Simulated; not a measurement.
# Br2Cl6, r2SCAN with spin-orbit coupling: a self-consistent calculation at fixed positions

Program: an electronic-structure code (development build), plane waves with its own PAW datasets. The cell is a known structure type with other elements put in, then strained and with its atoms displaced. It was generated, and needn't be a real material.

## Input

Lengths are in Å, energies in eV and positions fractional. Keys for the starting density, mixing and convergence are left out.

```yaml
crystal:
  lattice:
    - [5.435663, 0.070131, -0.010167]
    - [-2.378501, 6.257328, 3.79508]
    - [0.781179, -3.251279, 3.876493]
  atoms:
    - { symbol: Br, position: [0.969531, 0.188254, 0.812519] }
    - { symbol: Br, position: [0.013845, 0.806919, 0.170356] }
    - { symbol: Cl, position: [0.274815, 0.15731, 0.077012] }
    - { symbol: Cl, position: [0.714539, 0.840147, 0.830594] }
    - { symbol: Cl, position: [0.302278, 0.480691, 0.796728] }
    - { symbol: Cl, position: [0.728365, 0.525402, 0.194641] }
    - { symbol: Cl, position: [0.263016, 0.784596, 0.462286] }
    - { symbol: Cl, position: [0.757758, 0.19795, 0.517406] }
kpoints:
  mp_grid: { grid: [4, 3, 4], shift: [0.5, 0.0, 0.5] }
magnetization:
  noncollinear: true
  spin_orbit: true
scf:
  occupations: { method: fermi_dirac }
hamiltonian:
  pseudopotentials: { kind: paw_fr }
  xc: r2scan
basis:
  ecutwfc: 500
```

## Result

- Free energy: -12076.8258 eV per cell, -1509.6032 eV per atom (its zero depends on the PAW datasets)
- Energy extrapolated to zero smearing: -12076.8233 eV per cell
- Valence electrons: 56
- k-points at the start of the run: 24
- Spin: spinor wavefunctions, with every site's spin moment under 0.01 μB

Electrons near each atom are the smooth valence density's integral over a sphere (radii in Å: Br 1.40, Cl 1.28). The spheres may overlap, only waves up to 11 Å⁻¹ are summed, and the values aren't ionic charges.

| Atom | Electrons |
|---|---|
| Br 1 | 6.23 |
| Br 2 | 6.00 |
| Cl 3 | 6.18 |
| Cl 4 | 6.10 |
| Cl 5 | 6.07 |
| Cl 6 | 6.11 |
| Cl 7 | 6.14 |
| Cl 8 | 6.31 |

Long-wave Fourier components of the smooth valence density, as its integral over the cell times exp(-iG·r), in electrons:

| h k l | d, Å | Re | Im |
|---|---|---|---|
| 0 1 0 | 7.252 | 1.99 | 0.52 |
| 1 0 0 | 5.165 | 4.95 | 0.60 |
| 0 0 1 | 5.005 | 4.33 | 1.90 |
| 1 -1 0 | 4.907 | 3.61 | 1.24 |
| 0 1 -1 | 4.457 | -5.37 | -2.26 |
| 1 -1 1 | 3.900 | -4.25 | -0.57 |
| 0 1 1 | 3.848 | 3.38 | -0.09 |
| 1 0 1 | 3.771 | 1.36 | -2.65 |
| 1 1 0 | 3.741 | 4.54 | -0.25 |
| 0 2 0 | 3.626 | -7.57 | -1.35 |
| 1 -2 0 | 3.458 | -5.44 | 0.98 |
| 1 0 -1 | 3.440 | 1.41 | -0.41 |
| 1 -1 -1 | 3.208 | 27.3 | -4.14 |
| 0 2 -1 | 3.182 | 6.83 | -0.61 |

This state isn't known to be the ground state.
